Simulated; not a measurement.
# Sr2SbMnO6, PBEsol: a self-consistent calculation at fixed positions

Program: an electronic-structure code (development build), plane waves with its own PAW datasets. The cell is a slab in vacuum. It was generated, and needn't be a real material.

## Input

Lengths are in Å, energies in eV and positions fractional. Keys for the starting density, mixing and convergence are left out.

```yaml
crystal:
  lattice:
    - [5.662041, 0.0, 0.0]
    - [-0.161065, -5.660706, 0.0]
    - [0.0, 0.0, 19.13781223]
  atoms:
    - { symbol: Sr, position: [0.612469, 0.118476, 0.55348937] }
    - { symbol: Sr, position: [0.112221, 0.635529, 0.54957256] }
    - { symbol: Sb, position: [0.129951, 0.129169, 0.45092409] }
    - { symbol: Mn, position: [0.612675, 0.610069, 0.45007978] }
    - { symbol: O, position: [0.35803, 0.897303, 0.44728507] }
    - { symbol: O, position: [0.909415, 0.368368, 0.44999055] }
    - { symbol: O, position: [0.329244, 0.389573, 0.44502236] }
    - { symbol: O, position: [0.100783, 0.137937, 0.54601519] }
    - { symbol: O, position: [0.847237, 0.891292, 0.4441469] }
    - { symbol: O, position: [0.58707, 0.64834, 0.5558531] }
kpoints:
  mp_grid: { grid: [3, 3, 1], shift: [0.5, 0.5, 0.0] }
magnetization:
  spin_polarized: true
scf:
  occupations: { method: fermi_dirac, width: 0.0957 }
hamiltonian:
  pseudopotentials: { kind: paw }
  xc: pbesol
efield:
  axis: 3
  dipole_correction: true
basis:
  ecutwfc: 420
```

## Result

- Free energy: -20626.6027 eV per cell, -2062.6603 eV per atom (its zero depends on the PAW datasets)
- Energy extrapolated to zero smearing: -20626.5796 eV per cell
- Valence electrons: 86
- k-points at the start of the run: 5
- Spin: collinear
- Total spin moment of the cell: about 4.0 μB

Electrons near each atom are the smooth valence density's integral over a sphere (radii in Å: Sr 1.40, Sb 1.40, Mn 1.40, O 0.95). The spheres may overlap, only waves up to 11 Å⁻¹ are summed, and the values aren't ionic charges. The spin moments are the program's own, from other spheres that don't overlap.

| Atom | Electrons | Spin moment, μB |
|---|---|---|
| Sr 1 | 7.97 | 0.00 |
| Sr 2 | 7.99 | 0.00 |
| Sb 3 | 14.57 | 0.01 |
| Mn 4 | 14.23 | 3.32 |
| O 5 | 5.68 | 0.01 |
| O 6 | 5.68 | -0.02 |
| O 7 | 5.74 | 0.01 |
| O 8 | 5.74 | 0.01 |
| O 9 | 5.58 | 0.01 |
| O 10 | 5.52 | 0.02 |

Long-wave Fourier components of the smooth valence density, as the integral over the cell of the density times exp(-iG·r), in electrons:

| h k l | d, Å | Re | Im |
|---|---|---|---|
| 0 0 1 | 19.138 | -80.6 | -7.11 |
| 0 0 2 | 9.569 | 65.4 | 13.3 |
| 0 0 3 | 6.379 | -43.8 | -17.8 |
| 0 1 0 | 5.661 | -0.03 | -0.47 |
| 1 0 0 | 5.660 | -0.04 | -2.50 |
| 0 1 1 | 5.428 | -0.64 | 0.90 |
| 0 1 -1 | 5.428 | 0.73 | 0.15 |
| 1 0 1 | 5.427 | -0.91 | 1.90 |
| 1 0 -1 | 5.427 | 0.71 | 2.96 |
| 0 1 2 | 4.872 | 1.12 | -1.45 |
| 0 1 -2 | 4.872 | -1.27 | 0.10 |
| 1 0 2 | 4.871 | 1.86 | -1.39 |
| 1 0 -2 | 4.871 | -0.89 | -3.05 |
| 0 0 4 | 4.785 | 19.7 | 20.0 |

This state isn't known to be the ground state.
